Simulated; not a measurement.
# B12PbMg2, PBE: a self-consistent calculation at fixed positions

Program: an electronic-structure code (development build), plane waves with its own PAW datasets. The cell is a stack of two films. It was generated, and needn't be a real material.

## Input

Lengths are in Å, energies in eV and positions fractional. Keys for the starting density, mixing and convergence are left out.

```yaml
crystal:
  lattice:
    - [5.131234, 0.034031, 0.049686]
    - [-2.519871, -4.353808, -0.076047]
    - [0.08692, 0.105969, 8.855403]
  atoms:
    - { symbol: B, position: [0.882243, 0.721178, 0.410265] }
    - { symbol: B, position: [0.739355, 0.811289, 0.247473] }
    - { symbol: B, position: [0.775882, 0.493351, 0.233824] }
    - { symbol: B, position: [0.337329, 0.948956, 0.073359] }
    - { symbol: B, position: [0.434408, 0.179423, 0.250834] }
    - { symbol: B, position: [0.430663, 0.821935, 0.248147] }
    - { symbol: B, position: [0.315236, 0.926109, 0.424737] }
    - { symbol: B, position: [0.108671, 0.124909, 0.134495] }
    - { symbol: B, position: [0.112128, 0.529542, 0.132601] }
    - { symbol: B, position: [0.932976, 0.762876, 0.061339] }
    - { symbol: B, position: [0.104622, 0.126812, 0.347341] }
    - { symbol: B, position: [0.120488, 0.548166, 0.350108] }
    - { symbol: Pb, position: [0.483097, 0.380861, 0.750844] }
    - { symbol: Mg, position: [0.17375, 0.747627, 0.858727] }
    - { symbol: Mg, position: [0.819819, 0.069169, 0.633036] }
kpoints:
  mp_grid: { grid: [4, 4, 2], shift: [0.0, 0.0, 0.5] }
magnetization:
  spin_polarized: false
scf:
  occupations: { method: cold, width: 0.0455 }
  lower_state_search: "off"
hamiltonian:
  pseudopotentials: { kind: paw }
  xc: pbe
basis:
  ecutwfc: 420
```

## Result

- Free energy: -17618.2110 eV per cell, -1174.5474 eV per atom (its zero depends on the PAW datasets)
- Energy extrapolated to zero smearing: -17618.2108 eV per cell
- Valence electrons: 70
- k-points at the start of the run: 16
- Spin: not polarised

Electrons near each atom are the smooth valence density's integral over a sphere (radii in Å: B 1.15, Pb 1.40, Mg 1.40). The spheres may overlap, only waves up to 11 Å⁻¹ are summed, and the values aren't ionic charges.

| Atom | Electrons |
|---|---|
| B 1 | 2.99 |
| B 2 | 3.40 |
| B 3 | 3.43 |
| B 4 | 3.12 |
| B 5 | 3.45 |
| B 6 | 3.63 |
| B 7 | 2.94 |
| B 8 | 3.13 |
| B 9 | 3.01 |
| B 10 | 3.10 |
| B 11 | 3.05 |
| B 12 | 3.13 |
| Pb 13 | 12.01 |
| Mg 14 | 9.12 |
| Mg 15 | 8.71 |

Long-wave Fourier components of the smooth valence density, as its integral over the cell times exp(-iG·r), in electrons:

| h k l | d, Å | Re | Im |
|---|---|---|---|
| 0 0 1 | 8.852 | 0.80 | 2.56 |
| 0 0 2 | 4.426 | -17.9 | -0.23 |
| 1 0 0 | 4.424 | 1.22 | -5.22 |
| 1 -1 0 | 4.407 | -0.02 | -7.30 |
| 0 1 0 | 4.336 | 2.85 | 3.36 |
| 1 -1 1 | 3.992 | -4.30 | -5.35 |
| 1 0 1 | 3.965 | -0.42 | -15.3 |
| 1 0 -1 | 3.950 | 1.49 | -3.52 |
| 0 1 -1 | 3.931 | -9.86 | 9.78 |
| 1 -1 -1 | 3.901 | -4.49 | -10.1 |
| 0 1 1 | 3.858 | 0.81 | 4.12 |
| 1 -1 2 | 3.169 | 4.91 | -3.08 |
| 1 0 2 | 3.137 | 21.8 | -0.01 |
| 0 1 -2 | 3.135 | 16.9 | 12.1 |

This state isn't known to be the ground state.
